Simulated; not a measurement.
# EuReO6Ba2, PBE: a self-consistent calculation at fixed positions

Program: an electronic-structure code (development build), plane waves with its own PAW datasets. The cell matches entry 1534222 of the Crystallography Open Database, at 0.982 times its volume per atom.

## Input

Lengths are in Å, energies in eV and positions fractional. Keys for the starting density, mixing and convergence are left out.

```yaml
crystal:
  lattice:
    - [0.0, 4.193339, 4.193339]
    - [4.193339, 0.0, 4.193339]
    - [4.193339, 4.193339, 0.0]
  atoms:
    - { symbol: Eu, position: [0.5, 0.5, 0.5] }
    - { symbol: Re, position: [0.0, 0.0, 0.0] }
    - { symbol: O, position: [0.75, 0.25, 0.25] }
    - { symbol: O, position: [0.25, 0.75, 0.25] }
    - { symbol: O, position: [0.25, 0.75, 0.75] }
    - { symbol: O, position: [0.75, 0.25, 0.75] }
    - { symbol: O, position: [0.25, 0.25, 0.75] }
    - { symbol: O, position: [0.75, 0.75, 0.25] }
    - { symbol: Ba, position: [0.25, 0.25, 0.25] }
    - { symbol: Ba, position: [0.75, 0.75, 0.75] }
kpoints:
  mp_grid: { grid: [4, 4, 4], shift: [0.0, 0.0, 0.0] }
magnetization:
  spin_polarized: false
scf:
  occupations: { method: fermi_dirac }
  lower_state_search: "off"
hamiltonian:
  pseudopotentials: { kind: paw }
  xc: pbe
basis:
  ecutwfc: 420
```

## Result

- Free energy: -34941.1245 eV per cell, -3494.1124 eV per atom (its zero depends on the PAW datasets)
- Energy extrapolated to zero smearing: -34940.7828 eV per cell
- Valence electrons: 88
- k-points at the start of the run: 8
- Spin: not polarised

Electrons near each atom are the smooth valence density's integral over a sphere (radii in Å: Eu 1.40, Re 1.40, O 0.95, Ba 1.40). The spheres may overlap, only waves up to 11 Å⁻¹ are summed, and the values aren't ionic charges.

| Atom | Electrons |
|---|---|
| Eu 1 | 15.56 |
| Re 2 | 13.64 |
| O 3 | 5.67 |
| O 4 | 5.67 |
| O 5 | 5.67 |
| O 6 | 5.67 |
| O 7 | 5.67 |
| O 8 | 5.67 |
| Ba 9 | 7.37 |
| Ba 10 | 7.37 |

Long-wave Fourier components of the smooth valence density, as its integral over the cell times exp(-iG·r), in electrons:

| h k l | d, Å | Re | Im |
|---|---|---|---|
| 0 0 1 | 4.842 | -1.75 | 0.00 |
| 0 1 0 | 4.842 | -1.75 | 0.00 |
| 1 0 0 | 4.842 | -1.75 | 0.00 |
| 1 1 1 | 4.842 | -1.75 | 0.00 |
| 0 1 1 | 4.193 | 22.4 | 0.00 |
| 1 0 1 | 4.193 | 22.4 | 0.00 |
| 1 1 0 | 4.193 | 22.4 | 0.00 |
| 0 1 -1 | 2.965 | 15.2 | 0.00 |
| 1 0 -1 | 2.965 | 15.2 | 0.00 |
| 1 1 2 | 2.965 | 15.2 | 0.00 |
| 1 2 1 | 2.965 | 15.2 | 0.00 |
| 1 -1 0 | 2.965 | 15.2 | 0.00 |
| 2 1 1 | 2.965 | 15.2 | 0.00 |
| 0 1 2 | 2.529 | -1.44 | 0.00 |

This state isn't known to be the ground state.
